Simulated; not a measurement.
# S8Mg2Sc4, PBE: a self-consistent calculation at fixed positions

Program: an electronic-structure code (development build), plane waves with its own PAW datasets. The cell is a slab in vacuum. It was generated, and needn't be a real material.

## Input

Lengths are in Å, energies in eV and positions fractional. Keys for the starting density, mixing and convergence are left out.

```yaml
crystal:
  lattice:
    - [7.361425, 0.0, 0.0]
    - [3.675283, 6.445156, 0.0]
    - [0.0, 0.0, 18.67514]
  atoms:
    - { symbol: S, position: [0.59183, 0.604977, 0.207876] }
    - { symbol: S, position: [0.912063, 0.44096, 0.040213] }
    - { symbol: S, position: [0.062838, 0.601761, 0.209509] }
    - { symbol: S, position: [0.085152, 0.09171, 0.215012] }
    - { symbol: S, position: [0.587947, 0.071088, 0.211313] }
    - { symbol: S, position: [0.917283, 0.906894, 0.043363] }
    - { symbol: S, position: [0.41759, 0.425869, 0.036715] }
    - { symbol: S, position: [0.43774, 0.9091, 0.043925] }
    - { symbol: Mg, position: [0.078466, 0.094598, 0.084257] }
    - { symbol: Mg, position: [0.412316, 0.428908, 0.166704] }
    - { symbol: Sc, position: [0.911754, 0.920153, 0.286057] }
    - { symbol: Sc, position: [0.910847, 0.425705, 0.287148] }
    - { symbol: Sc, position: [0.411945, 0.92169, 0.290461] }
    - { symbol: Sc, position: [0.755741, 0.756144, 0.124104] }
kpoints:
  mp_grid: { grid: [3, 3, 1], shift: [0.0, 0.0, 0.0] }
magnetization:
  spin_polarized: false
scf:
  occupations: { method: gaussian, width: 0.1168 }
  lower_state_search: "off"
hamiltonian:
  pseudopotentials: { kind: paw }
  xc: pbe
basis:
  ecutwfc: 420
```

## Result

- Free energy: -19616.2313 eV per cell, -1401.1594 eV per atom (its zero depends on the PAW datasets)
- Energy extrapolated to zero smearing: -19616.1650 eV per cell
- Valence electrons: 112
- k-points at the start of the run: 5
- Spin: not polarised

Electrons near each atom are the smooth valence density's integral over a sphere (radii in Å: S 1.32, Mg 1.40, Sc 1.40). The spheres may overlap, only waves up to 11 Å⁻¹ are summed, and the values aren't ionic charges.

| Atom | Electrons |
|---|---|
| S 1 | 5.44 |
| S 2 | 5.11 |
| S 3 | 5.46 |
| S 4 | 5.42 |
| S 5 | 5.43 |
| S 6 | 5.14 |
| S 7 | 4.90 |
| S 8 | 5.11 |
| Mg 9 | 9.21 |
| Mg 10 | 9.15 |
| Sc 11 | 9.47 |
| Sc 12 | 9.45 |
| Sc 13 | 9.44 |
| Sc 14 | 9.68 |

Long-wave Fourier components of the smooth valence density, as its integral over the cell times exp(-iG·r), in electrons:

| h k l | d, Å | Re | Im |
|---|---|---|---|
| 0 0 1 | 18.675 | 42.2 | -81.1 |
| 0 0 2 | 9.338 | -27.1 | -34.1 |
| 0 1 0 | 6.445 | 7.87 | 7.96 |
| 1 0 0 | 6.395 | 8.69 | 7.19 |
| 1 1 0 | 6.390 | -7.68 | -7.87 |
| 0 0 3 | 6.225 | 3.35 | 6.48 |
| 0 1 1 | 6.093 | 6.64 | -4.68 |
| 0 1 -1 | 6.093 | -7.07 | 6.68 |
| 1 0 1 | 6.050 | 7.48 | -5.18 |
| 1 0 -1 | 6.050 | -5.12 | 6.40 |
| 1 1 1 | 6.046 | -5.82 | 6.53 |
| 1 1 -1 | 6.046 | 4.74 | -6.73 |
| 0 1 2 | 5.304 | -0.06 | -0.46 |
| 0 1 -2 | 5.304 | -1.96 | -7.87 |

This state isn't known to be the ground state.
